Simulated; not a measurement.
# Pt6Cd4As2, r2SCAN: a self-consistent calculation at fixed positions

Program: an electronic-structure code (development build), plane waves with its own PAW datasets. The cell is a known structure type with other elements put in, at an estimated volume, with no exact symmetry. It was generated, and needn't be a real material.

## Input

Lengths are in Å, energies in eV and positions fractional. Keys for the starting density, mixing and convergence are left out.

```yaml
crystal:
  lattice:
    - [5.76297335, 3.21671903, 0.03752039]
    - [5.87191551, -3.40499161, 0.02416972]
    - [-0.0302184, -0.01130279, -5.6241766]
  atoms:
    - { symbol: Pt, position: [0.946691, 0.050362, 0.9793] }
    - { symbol: Pt, position: [0.056758, 0.942868, 0.46184] }
    - { symbol: Cd, position: [0.659065, 0.987116, 0.696474] }
    - { symbol: Cd, position: [0.349508, 0.00753, 0.183292] }
    - { symbol: Cd, position: [0.023496, 0.349777, 0.688493] }
    - { symbol: Cd, position: [0.979675, 0.657638, 0.198058] }
    - { symbol: As, position: [0.29876, 0.702448, 0.785471] }
    - { symbol: As, position: [0.699605, 0.301875, 0.298807] }
    - { symbol: Pt, position: [0.421305, 0.343735, 0.01741] }
    - { symbol: Pt, position: [0.577054, 0.671596, 0.486832] }
    - { symbol: Pt, position: [0.680085, 0.564073, 0.001472] }
    - { symbol: Pt, position: [0.32981, 0.425175, 0.493914] }
kpoints:
  mp_grid: { grid: [3, 3, 3], shift: [0.5, 0.5, 0.5] }
magnetization:
  spin_polarized: false
scf:
  occupations: { method: fermi_dirac, width: 0.0485 }
  lower_state_search: "off"
hamiltonian:
  pseudopotentials: { kind: paw }
  xc: r2scan
basis:
  ecutwfc: 500
```

## Result

- Free energy: -118025.5435 eV per cell, -9835.4620 eV per atom (its zero depends on the PAW datasets)
- Energy extrapolated to zero smearing: -118025.5198 eV per cell
- Valence electrons: 218
- k-points at the start of the run: 14
- Spin: not polarised

Electrons near each atom are the smooth valence density's integral over a sphere (radii in Å: Pt 1.40, Cd 1.40, As 1.40). The spheres may overlap, only waves up to 11 Å⁻¹ are summed, and the values aren't ionic charges.

| Atom | Electrons |
|---|---|
| Pt 1 | 17.13 |
| Pt 2 | 17.15 |
| Cd 3 | 18.82 |
| Cd 4 | 18.86 |
| Cd 5 | 18.85 |
| Cd 6 | 18.93 |
| As 7 | 14.62 |
| As 8 | 14.82 |
| Pt 9 | 17.23 |
| Pt 10 | 17.20 |
| Pt 11 | 17.21 |
| Pt 12 | 17.26 |

Long-wave Fourier components of the smooth valence density, as its integral over the cell times exp(-iG·r), in electrons:

| h k l | d, Å | Re | Im |
|---|---|---|---|
| 0 1 0 | 5.835 | -7.74 | 1.63 |
| 1 1 0 | 5.815 | 14.5 | 1.05 |
| 1 0 0 | 5.673 | -5.19 | 0.13 |
| 0 0 1 | 5.624 | -0.41 | -4.93 |
| 1 1 -1 | 4.064 | 1.21 | 0.91 |
| 0 1 -1 | 4.053 | -0.99 | -7.11 |
| 0 1 1 | 4.046 | 3.53 | -5.37 |
| 1 1 1 | 4.021 | -0.02 | -2.91 |
| 1 0 -1 | 4.012 | 0.67 | 5.19 |
| 1 0 1 | 3.976 | -1.23 | 7.68 |
| 1 2 0 | 3.394 | 19.9 | -0.36 |
| 1 -1 0 | 3.309 | 12.6 | -0.58 |
| 2 1 0 | 3.298 | 15.7 | 0.33 |
| 0 2 0 | 2.917 | 21.0 | 4.35 |

This state isn't known to be the ground state.
